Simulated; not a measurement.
# Gd2Zr2, PBEsol +U with spin-orbit coupling: a self-consistent calculation at fixed positions

Program: an electronic-structure code (development build), plane waves with its own PAW datasets. The cell is a known structure type with other elements put in, at an estimated volume. It was generated, and needn't be a real material.

## Input

Lengths are in Å, energies in eV and positions fractional. Keys for the starting density, mixing and convergence are left out.

```yaml
crystal:
  lattice:
    - [7.78716732, 0.0, 0.0]
    - [0.0, 3.89358366, 0.0]
    - [0.0, 0.0, 3.89358366]
  atoms:
    - { symbol: Gd, position: [0.0, 0.0, 0.0], spin: 7, spin_axis: [0.0, 0.0, 1.0] }
    - { symbol: Gd, position: [0.5, 0.0, 0.0], spin: 7, spin_axis: [0.0, 0.0, 1.0] }
    - { symbol: Zr, position: [0.25, 0.5, 0.5] }
    - { symbol: Zr, position: [0.75, 0.5, 0.5] }
kpoints:
  mp_grid: { grid: [3, 5, 5], shift: [0.0, 0.5, 0.5] }
magnetization:
  noncollinear: true
  spin_orbit: true
scf:
  occupations: { method: gaussian, width: 0.0114 }
hamiltonian:
  pseudopotentials: { kind: paw_fr }
  xc: pbesol
  hubbard:
    projectors: all-electron-ortho-atomic
    sites: [{ species: Gd, l: f, u_eff: 2.09 }]
basis:
  ecutwfc: 420
```

## Result

- Free energy: -26733.2215 eV per cell, -6683.3054 eV per atom (its zero depends on the PAW datasets)
- Energy extrapolated to zero smearing: -26733.2211 eV per cell
- Valence electrons: 60
- k-points at the start of the run: 18
- Spin: spinor wavefunctions
- Total spin moment of the cell: about (0.0, 0.0, 18.3) μB

Electrons near each atom are the smooth valence density's integral over a sphere (radii in Å: Gd 1.40, Zr 1.40). The spheres may overlap, only waves up to 11 Å⁻¹ are summed, and the values aren't ionic charges. The spin moments are the program's own, under a smooth weight round each atom that overlaps its neighbours', so an atom can show some of a neighbour's spin and they needn't add up to the total.

| Atom | Electrons | Spin moment (x, y, z), μB |
|---|---|---|
| Gd 1 | 15.73 | 0.00, 0.00, 6.96 |
| Gd 2 | 15.73 | 0.00, 0.00, 6.96 |
| Zr 3 | 9.88 | 0.00, 0.00, 0.55 |
| Zr 4 | 9.88 | 0.00, 0.00, 0.55 |

Eigenvalues of the Hubbard occupation matrices (spin and orbital together):

- Gd 1 4f: 0.00 0.00 0.00 0.00 0.01 0.01 0.01 1.00 1.00 1.00 1.00 1.00 1.00 1.00
- Gd 2 4f: 0.00 0.00 0.00 0.00 0.01 0.01 0.01 1.00 1.00 1.00 1.00 1.00 1.00 1.00

Long-wave Fourier components of the smooth valence density, as its integral over the cell times exp(-iG·r), in electrons:

| h k l | d, Å | Re | Im |
|---|---|---|---|
| 0 0 1 | 3.894 | 9.96 | 0.00 |
| 0 1 0 | 3.894 | 9.95 | 0.00 |
| 2 0 0 | 3.894 | 9.94 | 0.00 |
| 0 1 1 | 2.753 | 29.6 | 0.00 |
| 0 1 -1 | 2.753 | 29.6 | 0.00 |
| 2 0 1 | 2.753 | 29.6 | 0.00 |
| 2 0 -1 | 2.753 | 29.6 | 0.00 |
| 2 1 0 | 2.753 | 29.6 | 0.00 |
| 2 -1 0 | 2.753 | 29.6 | 0.00 |
| 2 1 1 | 2.248 | 7.53 | 0.00 |
| 2 1 -1 | 2.248 | 7.53 | 0.00 |
| 2 -1 1 | 2.248 | 7.53 | 0.00 |
| 2 -1 -1 | 2.248 | 7.53 | 0.00 |
| 0 0 2 | 1.947 | 18.7 | 0.00 |

This state isn't known to be the ground state.
